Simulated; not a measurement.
# Zr2Cu2O6, PBE: a self-consistent calculation at fixed positions

Program: an electronic-structure code (development build), plane waves with its own PAW datasets. The cell is a known structure type with other elements put in, at an estimated volume. It was generated, and needn't be a real material.

## Input

Lengths are in Å, energies in eV and positions fractional. Keys for the starting density, mixing and convergence are left out.

```yaml
crystal:
  lattice:
    - [2.2675852, -1.62223317, -4.10115131]
    - [0.0, 2.78810557, -4.10115131]
    - [3.15516248, 1.62223317, 4.10115131]
  atoms:
    - { symbol: Zr, position: [0.367, 0.367, 0.101] }
    - { symbol: Zr, position: [0.633, 0.633, 0.899] }
    - { symbol: Cu, position: [0.1553, 0.1553, 0.4659] }
    - { symbol: Cu, position: [0.8447, 0.8447, 0.5341] }
    - { symbol: O, position: [0.553, 0.96, 0.713] }
    - { symbol: O, position: [0.2, 0.553, 0.713] }
    - { symbol: O, position: [0.96, 0.2, 0.713] }
    - { symbol: O, position: [0.447, 0.04, 0.287] }
    - { symbol: O, position: [0.8, 0.447, 0.287] }
    - { symbol: O, position: [0.04, 0.8, 0.287] }
kpoints:
  mp_grid: { grid: [5, 5, 4], shift: [0.5, 0.5, 0.5] }
magnetization:
  spin_polarized: false
scf:
  occupations: { method: fermi_dirac }
hamiltonian:
  pseudopotentials: { kind: paw }
  xc: pbe
basis:
  ecutwfc: 420
```

## Result

- Free energy: -25022.4230 eV per cell, -2502.2423 eV per atom (its zero depends on the PAW datasets)
- Energy extrapolated to zero smearing: -25022.3296 eV per cell
- Valence electrons: 98
- k-points at the start of the run: 50
- Spin: not polarised

Electrons near each atom are the smooth valence density's integral over a sphere (radii in Å: Zr 1.40, Cu 1.40, O 0.95). The spheres may overlap, only waves up to 11 Å⁻¹ are summed, and the values aren't ionic charges.

| Atom | Electrons |
|---|---|
| Zr 1 | 10.39 |
| Zr 2 | 10.39 |
| Cu 3 | 20.80 |
| Cu 4 | 20.80 |
| O 5 | 5.82 |
| O 6 | 5.82 |
| O 7 | 5.82 |
| O 8 | 5.82 |
| O 9 | 5.82 |
| O 10 | 5.82 |

Long-wave Fourier components of the smooth valence density, as its integral over the cell times exp(-iG·r), in electrons:

| h k l | d, Å | Re | Im |
|---|---|---|---|
| 0 0 1 | 4.605 | -26.2 | 0.00 |
| 0 1 0 | 4.101 | 11.1 | 0.00 |
| 1 1 -1 | 4.101 | 11.1 | 0.00 |
| 1 0 0 | 4.101 | 11.1 | 0.00 |
| 0 1 -1 | 3.647 | -17.4 | 0.00 |
| 1 0 -1 | 3.647 | -17.4 | 0.00 |
| 1 1 0 | 3.647 | -17.4 | 0.00 |
| 0 1 1 | 2.692 | -27.6 | 0.00 |
| 1 1 -2 | 2.692 | -27.6 | 0.00 |
| 1 0 1 | 2.692 | -27.6 | 0.00 |
| 1 2 -1 | 2.480 | 24.8 | 0.00 |
| 1 -1 0 | 2.480 | 24.8 | 0.00 |
| 2 1 -1 | 2.480 | 24.8 | 0.00 |
| 0 1 -2 | 2.324 | 7.57 | 0.00 |

This state isn't known to be the ground state.
